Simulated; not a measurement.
# Mg4Na4Sb4, a composed functional: a self-consistent calculation at fixed positions

Program: an electronic-structure code (development build), plane waves with its own PAW datasets. The cell is a slab in vacuum. It was generated, and needn't be a real material.

## Input

Lengths are in Å, energies in eV and positions fractional. Keys for the starting density, mixing and convergence are left out.

```yaml
crystal:
  lattice:
    - [4.864527, 0.0, 0.0]
    - [0.056363, 4.805802, 0.0]
    - [0.0, 0.0, 31.045606]
  atoms:
    - { symbol: Mg, position: [0.985277, 0.925029, 0.28001544] }
    - { symbol: Mg, position: [0.036947, 0.991346, 0.52486836] }
    - { symbol: Mg, position: [0.467125, 0.465006, 0.27379076] }
    - { symbol: Mg, position: [0.428005, 0.502534, 0.53479545] }
    - { symbol: Na, position: [0.52415, 0.990516, 0.44898191] }
    - { symbol: Na, position: [0.469078, 0.8836, 0.70047454] }
    - { symbol: Na, position: [0.035177, 0.402121, 0.3758379] }
    - { symbol: Na, position: [0.023631, 0.404654, 0.60502662] }
    - { symbol: Sb, position: [0.507589, 0.017306, 0.34006982] }
    - { symbol: Sb, position: [0.361963, 0.907053, 0.59000438] }
    - { symbol: Sb, position: [0.020455, 0.41508, 0.48222351] }
    - { symbol: Sb, position: [0.939674, 0.431388, 0.72620924] }
kpoints:
  mp_grid: { grid: [4, 4, 1], shift: [0.5, 0.5, 0.0] }
magnetization:
  spin_polarized: false
scf:
  occupations: { method: fermi_dirac }
  lower_state_search: "off"
hamiltonian:
  pseudopotentials: { kind: paw }
  xc: { exchange: { rpbe: 0.28, rpw86: 0.72 }, correlation: pbe }
efield:
  axis: 3
  dipole_correction: true
  amplitude: 0.218
basis:
  ecutwfc: 420
```

## Result

- Free energy: -39794.0802 eV per cell, -3316.1733 eV per atom (its zero depends on the PAW datasets)
- Energy extrapolated to zero smearing: -39793.9663 eV per cell
- Valence electrons: 136
- k-points at the start of the run: 8
- Spin: not polarised

Electrons near each atom are the smooth valence density's integral over a sphere (radii in Å: Mg 1.40, Na 1.40, Sb 1.40). The spheres may overlap, only waves up to 11 Å⁻¹ are summed, and the values aren't ionic charges.

| Atom | Electrons |
|---|---|
| Mg 1 | 8.71 |
| Mg 2 | 9.17 |
| Mg 3 | 8.69 |
| Mg 4 | 9.04 |
| Na 5 | 8.18 |
| Na 6 | 8.16 |
| Na 7 | 8.19 |
| Na 8 | 8.28 |
| Sb 9 | 13.09 |
| Sb 10 | 13.26 |
| Sb 11 | 13.32 |
| Sb 12 | 12.87 |

Long-wave Fourier components of the smooth valence density, as its integral over the cell times exp(-iG·r), in electrons:

| h k l | d, Å | Re | Im |
|---|---|---|---|
| 0 0 1 | 31.046 | -85.2 | -2.56 |
| 0 0 2 | 15.523 | 2.23 | -1.33 |
| 0 0 3 | 10.348 | 13.2 | 11.3 |
| 0 0 4 | 7.761 | 23.2 | -19.6 |
| 0 0 5 | 6.209 | -29.1 | 17.9 |
| 0 0 6 | 5.174 | -5.54 | -4.88 |
| 1 0 0 | 4.864 | 4.10 | -15.6 |
| 0 1 0 | 4.806 | 0.75 | -6.38 |
| 1 0 1 | 4.806 | -1.08 | 25.1 |
| 1 0 -1 | 4.806 | -5.71 | 5.82 |
| 0 1 1 | 4.749 | -6.55 | -4.79 |
| 0 1 -1 | 4.749 | 0.98 | 15.8 |
| 1 0 2 | 4.642 | -4.23 | -15.2 |
| 1 0 -2 | 4.642 | 15.7 | -9.06 |

This state isn't known to be the ground state.
